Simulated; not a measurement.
# V4Sr, a composed functional: a self-consistent calculation at fixed positions

Program: an electronic-structure code (development build), plane waves with its own PAW datasets. The cell is a known structure type with other elements put in, at an estimated volume. It was generated, and needn't be a real material.

## Input

Lengths are in Å, energies in eV and positions fractional. Keys for the starting density, mixing and convergence are left out.

```yaml
crystal:
  lattice:
    - [0.0, 4.059052, 0.0]
    - [4.059052, 0.0, 0.0]
    - [2.029526, 2.029526, -5.377788]
  atoms:
    - { symbol: V, position: [0.381, 0.381, 0.238], spin: 2.0 }
    - { symbol: V, position: [0.619, 0.619, 0.762], spin: 2.0 }
    - { symbol: Sr, position: [0.0, 0.0, 0.0] }
    - { symbol: V, position: [0.75, 0.25, 0.5], spin: 2.0 }
    - { symbol: V, position: [0.25, 0.75, 0.5], spin: 2.0 }
kpoints:
  mp_grid: { grid: [5, 5, 4], shift: [0, 0, 0] }
magnetization:
  spin_polarized: true
scf:
  occupations: { method: fermi_dirac, width: 0.0169 }
hamiltonian:
  pseudopotentials: { kind: paw }
  xc:
    exchange: pbe
    correlation: pbe
    exx: { coeff: 0.326, omega: 0.313 }
basis:
  ecutwfc: 420
```

## Result

- Free energy: -15186.7310 eV per cell, -3037.3462 eV per atom (its zero depends on the PAW datasets)
- Energy extrapolated to zero smearing: -15186.7302 eV per cell
- Valence electrons: 62
- k-points at the start of the run: 33
- Spin: collinear
- Total spin moment of the cell: about 4.8 μB

Electrons near each atom are the smooth valence density's integral over a sphere (radii in Å: V 1.40, Sr 1.40). The spheres may overlap, only waves up to 11 Å⁻¹ are summed, and the values aren't ionic charges. The spin moments are the program's own, from other spheres that don't overlap.

| Atom | Electrons | Spin moment, μB |
|---|---|---|
| V 1 | 12.46 | 2.38 |
| V 2 | 12.46 | 2.38 |
| Sr 3 | 8.23 | 0.06 |
| V 4 | 12.37 | 0.86 |
| V 5 | 12.40 | -1.92 |

Long-wave Fourier components of the smooth valence density, as its integral over the cell times exp(-iG·r), in electrons:

| h k l | d, Å | Re | Im |
|---|---|---|---|
| 0 0 1 | 5.378 | -13.1 | 0.00 |
| 0 1 0 | 3.798 | -8.22 | 0.07 |
| 0 1 1 | 3.798 | -8.22 | -0.07 |
| 1 0 0 | 3.798 | -8.22 | -0.07 |
| 1 0 1 | 3.798 | -8.22 | 0.07 |
| 1 1 1 | 2.870 | 4.46 | 0.00 |
| 1 -1 0 | 2.870 | 4.46 | 0.00 |
| 0 0 2 | 2.689 | 3.99 | 0.00 |
| 0 1 2 | 2.687 | 13.6 | -0.02 |
| 0 1 -1 | 2.687 | 13.6 | 0.02 |
| 1 0 2 | 2.687 | 13.6 | 0.02 |
| 1 0 -1 | 2.687 | 13.6 | -0.02 |
| 1 1 0 | 2.532 | 19.1 | 0.00 |
| 1 1 2 | 2.532 | 19.1 | 0.00 |

This state isn't known to be the ground state.
